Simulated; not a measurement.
# CsBe, a composed functional: a self-consistent calculation at fixed positions

Program: an electronic-structure code (development build), plane waves with its own PAW datasets. The cell is a known structure type with other elements put in, at an estimated volume. It was generated, and needn't be a real material.

## Input

Lengths are in Å, energies in eV and positions fractional. Keys for the starting density, mixing and convergence are left out.

```yaml
crystal:
  lattice:
    - [3.880605, 0.0, 0.0]
    - [0.0, 3.880605, 0.0]
    - [0.0, 0.0, 3.880605]
  atoms:
    - { symbol: Cs, position: [0.0, 0.0, 0.0] }
    - { symbol: Be, position: [0.5, 0.5, 0.5] }
kpoints:
  mp_grid: { grid: [5, 5, 5], shift: [0.5, 0.5, 0.5] }
magnetization:
  spin_polarized: false
scf:
  occupations: { method: fermi_dirac }
  lower_state_search: "off"
hamiltonian:
  pseudopotentials: { kind: paw }
  xc: { exchange: { slater: 0.35, rpw86: 0.65 }, correlation: pbe }
basis:
  ecutwfc: 420
```

## Result

- Free energy: -5714.9029 eV per cell, -2857.4514 eV per atom (its zero depends on the PAW datasets)
- Energy extrapolated to zero smearing: -5714.8706 eV per cell
- Valence electrons: 11
- k-points at the start of the run: 10
- Spin: not polarised

Electrons near each atom are the smooth valence density's integral over a sphere (radii in Å: Cs 1.40, Be 1.31). The spheres may overlap, only waves up to 11 Å⁻¹ are summed, and the values aren't ionic charges.

| Atom | Electrons |
|---|---|
| Cs 1 | 6.71 |
| Be 2 | 1.29 |

Long-wave Fourier components of the smooth valence density, as its integral over the cell times exp(-iG·r), in electrons:

| h k l | d, Å | Re | Im |
|---|---|---|---|
| 0 0 1 | 3.881 | 3.57 | 0.00 |
| 0 1 0 | 3.881 | 3.57 | 0.00 |
| 1 0 0 | 3.881 | 3.57 | 0.00 |
| 0 1 1 | 2.744 | 2.71 | 0.00 |
| 0 1 -1 | 2.744 | 2.71 | 0.00 |
| 1 0 1 | 2.744 | 2.71 | 0.00 |
| 1 0 -1 | 2.744 | 2.71 | 0.00 |
| 1 1 0 | 2.744 | 2.71 | 0.00 |
| 1 -1 0 | 2.744 | 2.71 | 0.00 |
| 1 1 1 | 2.240 | 1.17 | 0.00 |
| 1 1 -1 | 2.240 | 1.17 | 0.00 |
| 1 -1 1 | 2.240 | 1.17 | 0.00 |
| 1 -1 -1 | 2.240 | 1.17 | 0.00 |
| 0 0 2 | 1.940 | 0.45 | 0.00 |

This state isn't known to be the ground state.
